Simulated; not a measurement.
# Pr3Tm3Mg3, PBE: a self-consistent calculation at fixed positions

Program: an electronic-structure code (development build), plane waves with its own PAW datasets. The cell is a known structure type with other elements put in, then strained and with its atoms displaced. It was generated, and needn't be a real material.

## Input

Lengths are in Å, energies in eV and positions fractional. Keys for the starting density, mixing and convergence are left out.

```yaml
crystal:
  lattice:
    - [7.896183, 0.024508, 0.019656]
    - [-3.926867, 6.913674, 0.002871]
    - [0.010589, 0.0079, 4.338764]
  atoms:
    - { symbol: Pr, position: [0.319552, 0.662109, 0.505609] }
    - { symbol: Pr, position: [0.658592, 0.314844, 0.50558] }
    - { symbol: Tm, position: [0.411495, 0.01915, 0.98594] }
    - { symbol: Tm, position: [0.607927, 0.603153, 0.985315] }
    - { symbol: Tm, position: [0.995233, 0.433241, 0.993108] }
    - { symbol: Pr, position: [0.996683, 0.97633, 0.994965] }
    - { symbol: Mg, position: [0.768959, 0.007118, 0.494202] }
    - { symbol: Mg, position: [0.235853, 0.226383, 0.502875] }
    - { symbol: Mg, position: [0.996962, 0.762396, 0.493788] }
kpoints:
  mp_grid: { grid: [3, 3, 4], shift: [0.5, 0.5, 0.5] }
magnetization:
  spin_polarized: false
scf:
  occupations: { method: fermi_dirac }
  lower_state_search: "off"
hamiltonian:
  pseudopotentials: { kind: paw }
  xc: pbe
basis:
  ecutwfc: 420
```

## Result

- Free energy: -65304.8214 eV per cell, -7256.0913 eV per atom (its zero depends on the PAW datasets)
- Energy extrapolated to zero smearing: -65303.7984 eV per cell
- Valence electrons: 138
- k-points at the start of the run: 18
- Spin: not polarised

Electrons near each atom are the smooth valence density's integral over a sphere (radii in Å: Pr 1.40, Tm 1.40, Mg 1.40). The spheres may overlap, only waves up to 11 Å⁻¹ are summed, and the values aren't ionic charges.

| Atom | Electrons |
|---|---|
| Pr 1 | 10.57 |
| Pr 2 | 10.66 |
| Tm 3 | 20.98 |
| Tm 4 | 20.94 |
| Tm 5 | 20.94 |
| Pr 6 | 10.74 |
| Mg 7 | 9.10 |
| Mg 8 | 9.09 |
| Mg 9 | 9.18 |

Long-wave Fourier components of the smooth valence density, as its integral over the cell times exp(-iG·r), in electrons:

| h k l | d, Å | Re | Im |
|---|---|---|---|
| 0 1 0 | 6.926 | -3.08 | 2.17 |
| 1 0 0 | 6.878 | -1.75 | 2.39 |
| 1 -1 0 | 6.842 | -5.32 | -7.73 |
| 0 0 1 | 4.339 | 22.9 | 4.59 |
| 1 1 0 | 3.997 | -11.3 | -15.5 |
| 1 -2 0 | 3.975 | 1.98 | -25.3 |
| 2 -1 0 | 3.948 | -8.27 | 20.8 |
| 0 1 1 | 3.683 | -8.49 | 2.42 |
| 1 0 1 | 3.680 | -6.02 | 0.59 |
| 0 1 -1 | 3.671 | -8.39 | 3.89 |
| 1 -1 1 | 3.668 | -5.73 | -5.56 |
| 1 -1 -1 | 3.660 | -7.24 | -5.02 |
| 1 0 -1 | 3.660 | -6.51 | 4.90 |
| 0 2 0 | 3.463 | 24.1 | -8.58 |

This state isn't known to be the ground state.
